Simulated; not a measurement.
# NaBeH3, PBE: a self-consistent calculation at fixed positions

Program: an electronic-structure code (development build), plane waves with its own PAW datasets. The cell is strained, with displaced atoms. It was generated, and needn't be a real material.

## Input

Lengths are in Å, energies in eV and positions fractional. Keys for the starting density, mixing and convergence are left out.

```yaml
crystal:
  lattice:
    - [3.250662, -0.001161, 0.099924]
    - [-0.001161, 3.225827, 0.061559]
    - [0.099924, 0.061559, 3.175712]
  atoms:
    - { symbol: Na, position: [0.508884, 0.49714, 0.486213] }
    - { symbol: Be, position: [0.997451, 0.012443, 0.007227] }
    - { symbol: H, position: [0.99479, 0.992155, 0.497807] }
    - { symbol: H, position: [0.498127, 0.992389, 0.015282] }
    - { symbol: H, position: [0.993744, 0.520434, 0.006173] }
kpoints:
  mp_grid: { grid: [6, 6, 6], shift: [0.0, 0.5, 0.5] }
magnetization:
  spin_polarized: false
scf:
  occupations: { method: fermi_dirac }
  lower_state_search: "off"
hamiltonian:
  pseudopotentials: { kind: paw }
  xc: pbe
basis:
  ecutwfc: 420
```

## Result

- Free energy: -1626.8532 eV per cell, -325.3706 eV per atom (its zero depends on the PAW datasets)
- Energy extrapolated to zero smearing: -1626.8532 eV per cell
- Valence electrons: 14
- k-points at the start of the run: 108
- Spin: not polarised

Electrons near each atom are the smooth valence density's integral over a sphere (radii in Å: Na 1.40, Be 1.31, H 0.66). The spheres may overlap, only waves up to 11 Å⁻¹ are summed, and the values aren't ionic charges.

| Atom | Electrons |
|---|---|
| Na 1 | 8.55 |
| Be 2 | 2.35 |
| H 3 | 0.74 |
| H 4 | 0.73 |
| H 5 | 0.73 |

Long-wave Fourier components of the smooth valence density, as its integral over the cell times exp(-iG·r), in electrons:

| h k l | d, Å | Re | Im |
|---|---|---|---|
| 1 0 0 | 3.246 | -5.40 | 0.45 |
| 0 1 0 | 3.224 | -5.40 | 0.00 |
| 0 0 1 | 3.169 | -5.38 | -0.75 |
| 1 0 1 | 2.342 | 5.48 | 0.19 |
| 0 1 1 | 2.305 | 5.39 | 0.61 |
| 1 -1 0 | 2.290 | 5.39 | -0.50 |
| 1 1 0 | 2.284 | 5.39 | -0.16 |
| 0 1 -1 | 2.218 | 5.25 | -0.27 |
| 1 0 -1 | 2.200 | 5.19 | -0.81 |
| 1 1 1 | 1.919 | -6.54 | -0.22 |
| 1 -1 1 | 1.871 | -6.39 | -0.08 |
| 1 -1 -1 | 1.842 | -6.23 | 0.70 |
| 1 1 -1 | 1.794 | -6.08 | 0.55 |
| 2 0 0 | 1.623 | 5.36 | -0.43 |

This state isn't known to be the ground state.
